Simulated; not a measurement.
# K2Hf2Zn2Te6, a composed functional: a self-consistent calculation at fixed positions

Program: an electronic-structure code (development build), plane waves with its own PAW datasets. The cell is a known structure type with other elements put in, at an estimated volume. It was generated, and needn't be a real material.

## Input

Lengths are in Å, energies in eV and positions fractional. Keys for the starting density, mixing and convergence are left out.

```yaml
crystal:
  lattice:
    - [4.229156, 0.0, 0.0]
    - [2.114578, -8.059784, 0.0]
    - [0.0, 0.0, -11.209511]
  atoms:
    - { symbol: K, position: [0.74425, 0.5115, 0.75] }
    - { symbol: K, position: [0.25575, 0.4885, 0.25] }
    - { symbol: Hf, position: [0.0, 0.0, 0.0] }
    - { symbol: Hf, position: [0.0, 0.0, 0.5] }
    - { symbol: Zn, position: [0.46051, 0.07898, 0.75] }
    - { symbol: Zn, position: [0.53949, 0.92102, 0.25] }
    - { symbol: Te, position: [0.37729, 0.24542, 0.94335] }
    - { symbol: Te, position: [0.62271, 0.75458, 0.44335] }
    - { symbol: Te, position: [0.62271, 0.75458, 0.05665] }
    - { symbol: Te, position: [0.37729, 0.24542, 0.55665] }
    - { symbol: Te, position: [0.05894, 0.88212, 0.75] }
    - { symbol: Te, position: [0.94106, 0.11788, 0.25] }
kpoints:
  mp_grid: { grid: [5, 3, 2], shift: [0.0, 0.0, 0.0] }
magnetization:
  spin_polarized: false
scf:
  occupations: { method: fermi_dirac }
  lower_state_search: "off"
hamiltonian:
  pseudopotentials: { kind: paw }
  xc: { exchange: r2scan, correlation: pbe }
basis:
  ecutwfc: 500
```

## Result

- Free energy: -83173.8732 eV per cell, -6931.1561 eV per atom (its zero depends on the PAW datasets)
- Energy extrapolated to zero smearing: -83173.7600 eV per cell
- Valence electrons: 190
- k-points at the start of the run: 16
- Spin: not polarised

Electrons near each atom are the smooth valence density's integral over a sphere (radii in Å: K 1.40, Hf 1.40, Zn 1.40, Te 1.40). The spheres may overlap, only waves up to 11 Å⁻¹ are summed, and the values aren't ionic charges.

| Atom | Electrons |
|---|---|
| K 1 | 7.80 |
| K 2 | 7.80 |
| Hf 3 | 23.75 |
| Hf 4 | 23.75 |
| Zn 5 | 11.37 |
| Zn 6 | 11.37 |
| Te 7 | 14.25 |
| Te 8 | 14.25 |
| Te 9 | 14.25 |
| Te 10 | 14.25 |
| Te 11 | 14.29 |
| Te 12 | 14.29 |

Long-wave Fourier components of the smooth valence density, as its integral over the cell times exp(-iG·r), in electrons:

| h k l | d, Å | Re | Im |
|---|---|---|---|
| 0 1 0 | 8.060 | 75.6 | 0.00 |
| 0 1 1 | 6.544 | 10.0 | 0.00 |
| 0 1 -1 | 6.544 | -10.0 | 0.00 |
| 0 0 2 | 5.605 | 23.7 | 0.00 |
| 0 1 2 | 4.601 | 20.8 | 0.00 |
| 0 1 -2 | 4.601 | 20.8 | 0.00 |
| 1 0 0 | 4.091 | 9.78 | 0.00 |
| 1 1 0 | 4.091 | 9.78 | 0.00 |
| 0 2 0 | 4.030 | 18.5 | 0.00 |
| 1 0 1 | 3.843 | 11.9 | 0.00 |
| 1 0 -1 | 3.843 | -11.9 | 0.00 |
| 1 1 1 | 3.843 | -11.9 | 0.00 |
| 1 1 -1 | 3.843 | 11.9 | 0.00 |
| 0 2 1 | 3.792 | -4.02 | 0.00 |

This state isn't known to be the ground state.
